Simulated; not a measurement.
# NAsCSH4, r2SCAN: a self-consistent calculation at fixed positions

Program: an electronic-structure code (development build), plane waves with its own PAW datasets. The system is an isolated atom, molecule or cluster in a periodic box.

## Input

Lengths are in Å, energies in eV and positions fractional. Keys for the starting density, mixing and convergence are left out.

```yaml
crystal:
  lattice:
    - [14.21372, 0.0, 0.0]
    - [0.0, 15.714375, 0.0]
    - [0.0, 0.0, 13.58747]
  atoms:
    - { symbol: "N", position: [0.453629413, 0.486069018, 0.529266651] }
    - { symbol: As, position: [0.581881402, 0.515808526, 0.560089127] }
    - { symbol: C, position: [0.471212645, 0.397102386, 0.4731317] }
    - { symbol: S, position: [0.610806571, 0.647972859, 0.592868523] }
    - { symbol: H, position: [0.435045689, 0.524229679, 0.469345628] }
    - { symbol: H, position: [0.389193429, 0.380694171, 0.454244888] }
    - { symbol: H, position: [0.492148463, 0.352027141, 0.520686635] }
    - { symbol: H, position: [0.505964624, 0.408271771, 0.407131477] }
kpoints:
  mp_grid: { grid: [1, 1, 1], shift: [0.0, 0.0, 0.0] }
magnetization:
  spin_polarized: false
scf:
  occupations: { method: fermi_dirac }
  lower_state_search: "off"
hamiltonian:
  pseudopotentials: { kind: paw }
  xc: r2scan
basis:
  ecutwfc: 500
```

## Result

- Free energy: -6469.2168 eV per cell, -808.6521 eV per atom (its zero depends on the PAW datasets)
- Energy extrapolated to zero smearing: -6469.2164 eV per cell
- Valence electrons: 34
- k-points at the start of the run: 1
- Spin: not polarised

Electrons near each atom are the smooth valence density's integral over a sphere (radii in Å: N 1.02, As 1.40, C 1.06, S 1.32, H 0.66). The spheres may overlap, only waves up to 11 Å⁻¹ are summed, and the values aren't ionic charges.

| Atom | Electrons |
|---|---|
| N 1 | 5.09 |
| As 2 | 14.11 |
| C 3 | 4.51 |
| S 4 | 5.18 |
| H 5 | 0.92 |
| H 6 | 0.74 |
| H 7 | 0.99 |
| H 8 | 0.95 |

Long-wave Fourier components of the smooth valence density, as its integral over the cell times exp(-iG·r), in electrons:

| h k l | d, Å | Re | Im |
|---|---|---|---|
| 0 1 0 | 15.714 | -29.2 | 1.69 |
| 1 0 0 | 14.214 | -29.3 | 7.84 |
| 0 0 1 | 13.588 | -30.7 | 8.12 |
| 1 1 0 | 10.541 | 20.8 | -6.95 |
| 1 -1 0 | 10.541 | 29.9 | -5.96 |
| 0 1 1 | 10.278 | 22.9 | -7.72 |
| 0 1 -1 | 10.278 | 30.3 | 6.04 |
| 1 0 1 | 9.822 | 22.0 | -13.0 |
| 1 0 -1 | 9.822 | 31.2 | -0.05 |
| 1 1 1 | 8.329 | -12.7 | 9.34 |
| 1 1 -1 | 8.329 | -25.9 | 1.45 |
| 1 -1 1 | 8.329 | -26.3 | 12.8 |
| 1 -1 -1 | 8.329 | -27.8 | -1.71 |
| 0 2 0 | 7.857 | 18.7 | -1.23 |

This state isn't known to be the ground state.
